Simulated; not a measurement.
# Sr4Br8, r2SCAN: a self-consistent calculation at fixed positions

Program: an electronic-structure code (development build), plane waves with its own PAW datasets. The cell is a slab in vacuum. It was generated, and needn't be a real material.

## Input

Lengths are in Å, energies in eV and positions fractional. Keys for the starting density, mixing and convergence are left out.

```yaml
crystal:
  lattice:
    - [9.029443, 0.0, 0.0]
    - [-0.814138, 11.046316, 0.0]
    - [0.0, 0.0, 19.51704296]
  atoms:
    - { symbol: Sr, position: [0.117463, 0.812546, 0.43971001] }
    - { symbol: Sr, position: [0.87265, 0.210516, 0.5412253] }
    - { symbol: Sr, position: [0.60425, 0.680886, 0.54083901] }
    - { symbol: Sr, position: [0.40217, 0.304251, 0.44179052] }
    - { symbol: Br, position: [0.122819, 0.100936, 0.4355168] }
    - { symbol: Br, position: [0.866734, 0.900531, 0.53962486] }
    - { symbol: Br, position: [0.601287, 0.39081, 0.54127359] }
    - { symbol: Br, position: [0.381179, 0.598674, 0.45008246] }
    - { symbol: Br, position: [0.835308, 0.612643, 0.436915] }
    - { symbol: Br, position: [0.155535, 0.409759, 0.56448321] }
    - { symbol: Br, position: [0.340225, 0.885601, 0.5444129] }
    - { symbol: Br, position: [0.645301, 0.123034, 0.44939106] }
kpoints:
  mp_grid: { grid: [2, 2, 1], shift: [0.5, 0.5, 0.0] }
magnetization:
  spin_polarized: false
scf:
  occupations: { method: fermi_dirac }
  lower_state_search: "off"
hamiltonian:
  pseudopotentials: { kind: paw }
  xc: r2scan
efield:
  axis: 3
  dipole_correction: true
basis:
  ecutwfc: 500
```

## Result

- Free energy: -36586.9826 eV per cell, -3048.9152 eV per atom (its zero depends on the PAW datasets)
- Energy extrapolated to zero smearing: -36586.9826 eV per cell
- Valence electrons: 96
- k-points at the start of the run: 2
- Spin: not polarised

Electrons near each atom are the smooth valence density's integral over a sphere (radii in Å: Sr 1.40, Br 1.40). The spheres may overlap, only waves up to 11 Å⁻¹ are summed, and the values aren't ionic charges.

| Atom | Electrons |
|---|---|
| Sr 1 | 7.91 |
| Sr 2 | 7.91 |
| Sr 3 | 7.95 |
| Sr 4 | 7.94 |
| Br 5 | 6.10 |
| Br 6 | 6.10 |
| Br 7 | 6.17 |
| Br 8 | 6.15 |
| Br 9 | 6.10 |
| Br 10 | 6.06 |
| Br 11 | 6.10 |
| Br 12 | 6.14 |

Long-wave Fourier components of the smooth valence density, as its integral over the cell times exp(-iG·r), in electrons:

| h k l | d, Å | Re | Im |
|---|---|---|---|
| 0 0 1 | 19.517 | -89.0 | -3.62 |
| 0 1 0 | 11.046 | -1.85 | -0.59 |
| 0 0 2 | 9.758 | 70.1 | 5.81 |
| 0 1 1 | 9.613 | 1.93 | -0.96 |
| 0 1 -1 | 9.613 | 1.18 | 1.77 |
| 1 0 0 | 9.005 | -2.90 | 0.20 |
| 1 0 1 | 8.177 | -0.98 | -1.01 |
| 1 0 -1 | 8.177 | 7.30 | -0.61 |
| 0 1 2 | 7.313 | -1.33 | 2.30 |
| 0 1 -2 | 7.313 | -0.24 | -2.17 |
| 1 -1 0 | 7.245 | 10.5 | -1.88 |
| 1 -1 1 | 6.792 | -17.8 | -0.27 |
| 1 -1 -1 | 6.792 | -1.58 | 3.20 |
| 1 1 0 | 6.741 | 13.8 | 0.91 |

This state isn't known to be the ground state.
